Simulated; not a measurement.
# Ge12Zr2Os12, PBE: a self-consistent calculation at fixed positions

Program: an electronic-structure code (development build), plane waves with its own PAW datasets. The cell is a slab in vacuum. It was generated, and needn't be a real material.

## Input

Lengths are in Å, energies in eV and positions fractional. Keys for the starting density, mixing and convergence are left out.

```yaml
crystal:
  lattice:
    - [9.786508, 0.0, 0.0]
    - [-1.543167, -4.928133, 0.0]
    - [0.0, 0.0, 18.634529]
  atoms:
    - { symbol: Ge, position: [0.959878, 0.713664, 0.029477] }
    - { symbol: Ge, position: [0.728859, 0.077447, 0.261379] }
    - { symbol: Ge, position: [0.817207, 0.629407, 0.181753] }
    - { symbol: Ge, position: [0.598889, 0.014935, 0.401043] }
    - { symbol: Ge, position: [0.177786, 0.349122, 0.182688] }
    - { symbol: Ge, position: [0.892313, 0.664503, 0.403845] }
    - { symbol: Ge, position: [0.645975, 0.075393, 0.038601] }
    - { symbol: Ge, position: [0.429974, 0.437423, 0.214652] }
    - { symbol: Zr, position: [0.867374, 0.122618, 0.097053] }
    - { symbol: Zr, position: [0.685936, 0.609319, 0.338722] }
    - { symbol: Os, position: [0.0686, 0.711955, 0.153465] }
    - { symbol: Os, position: [0.889076, 0.172029, 0.373433] }
    - { symbol: Os, position: [0.200634, 0.622126, 0.035702] }
    - { symbol: Os, position: [0.947574, 0.934716, 0.285181] }
    - { symbol: Os, position: [0.235682, 0.112675, 0.077054] }
    - { symbol: Os, position: [0.967598, 0.451364, 0.271728] }
    - { symbol: Os, position: [0.590805, 0.263946, 0.172673] }
    - { symbol: Os, position: [0.374418, 0.692984, 0.383128] }
    - { symbol: Os, position: [0.603291, 0.787134, 0.161594] }
    - { symbol: Os, position: [0.370368, 0.118675, 0.388257] }
    - { symbol: Os, position: [0.67832, 0.556765, 0.048211] }
    - { symbol: Os, position: [0.455872, 0.901877, 0.275125] }
    - { symbol: Ge, position: [0.32882, 0.962427, 0.159592] }
    - { symbol: Ge, position: [0.157055, 0.300174, 0.362585] }
    - { symbol: Ge, position: [0.426619, 0.464924, 0.066874] }
    - { symbol: Ge, position: [0.204157, 0.814802, 0.283312] }
kpoints:
  mp_grid: { grid: [2, 4, 1], shift: [0.0, 0.0, 0.0] }
magnetization:
  spin_polarized: false
scf:
  occupations: { method: gaussian, width: 0.07 }
  lower_state_search: "off"
hamiltonian:
  pseudopotentials: { kind: paw }
  xc: pbe
basis:
  ecutwfc: 420
```

## Result

- Free energy: -196497.3587 eV per cell, -7557.5907 eV per atom (its zero depends on the PAW datasets)
- Energy extrapolated to zero smearing: -196497.3220 eV per cell
- Valence electrons: 384
- k-points at the start of the run: 6
- Spin: not polarised

Electrons near each atom are the smooth valence density's integral over a sphere (radii in Å: Ge 1.40, Zr 1.40, Os 1.40). The spheres may overlap, only waves up to 11 Å⁻¹ are summed, and the values aren't ionic charges.

| Atom | Electrons |
|---|---|
| Ge 1 | 13.04 |
| Ge 2 | 13.64 |
| Ge 3 | 13.62 |
| Ge 4 | 13.27 |
| Ge 5 | 13.18 |
| Ge 6 | 13.25 |
| Ge 7 | 13.21 |
| Ge 8 | 13.84 |
| Zr 9 | 10.07 |
| Zr 10 | 10.24 |
| Os 11 | 15.24 |
| Os 12 | 15.40 |
| Os 13 | 14.72 |
| Os 14 | 15.48 |
| Os 15 | 15.55 |
| Os 16 | 15.32 |
| Os 17 | 15.48 |
| Os 18 | 15.44 |
| Os 19 | 15.43 |
| Os 20 | 15.13 |
| Os 21 | 14.92 |
| Os 22 | 15.44 |
| Ge 23 | 14.05 |
| Ge 24 | 13.12 |
| Ge 25 | 13.56 |
| Ge 26 | 13.34 |

Long-wave Fourier components of the smooth valence density, as its integral over the cell times exp(-iG·r), in electrons:

| h k l | d, Å | Re | Im |
|---|---|---|---|
| 0 0 1 | 18.634 | 55.6 | -266 |
| 1 0 0 | 9.339 | -8.71 | 1.42 |
| 0 0 2 | 9.317 | -46.1 | -21.2 |
| 1 0 1 | 8.349 | -4.54 | 2.53 |
| 1 0 -1 | 8.349 | -4.66 | -8.03 |
| 1 0 2 | 6.596 | -9.18 | 12.6 |
| 1 0 -2 | 6.596 | 0.94 | -12.8 |
| 0 0 3 | 6.212 | 40.0 | -63.5 |
| 1 0 3 | 5.172 | 13.3 | 16.2 |
| 1 0 -3 | 5.172 | 24.9 | -9.19 |
| 1 -1 0 | 5.022 | -16.2 | -8.22 |
| 0 1 0 | 4.928 | 6.80 | 21.3 |
| 1 -1 1 | 4.849 | 10.8 | -10.7 |
| 1 -1 -1 | 4.849 | 11.5 | -36.2 |

This state isn't known to be the ground state.
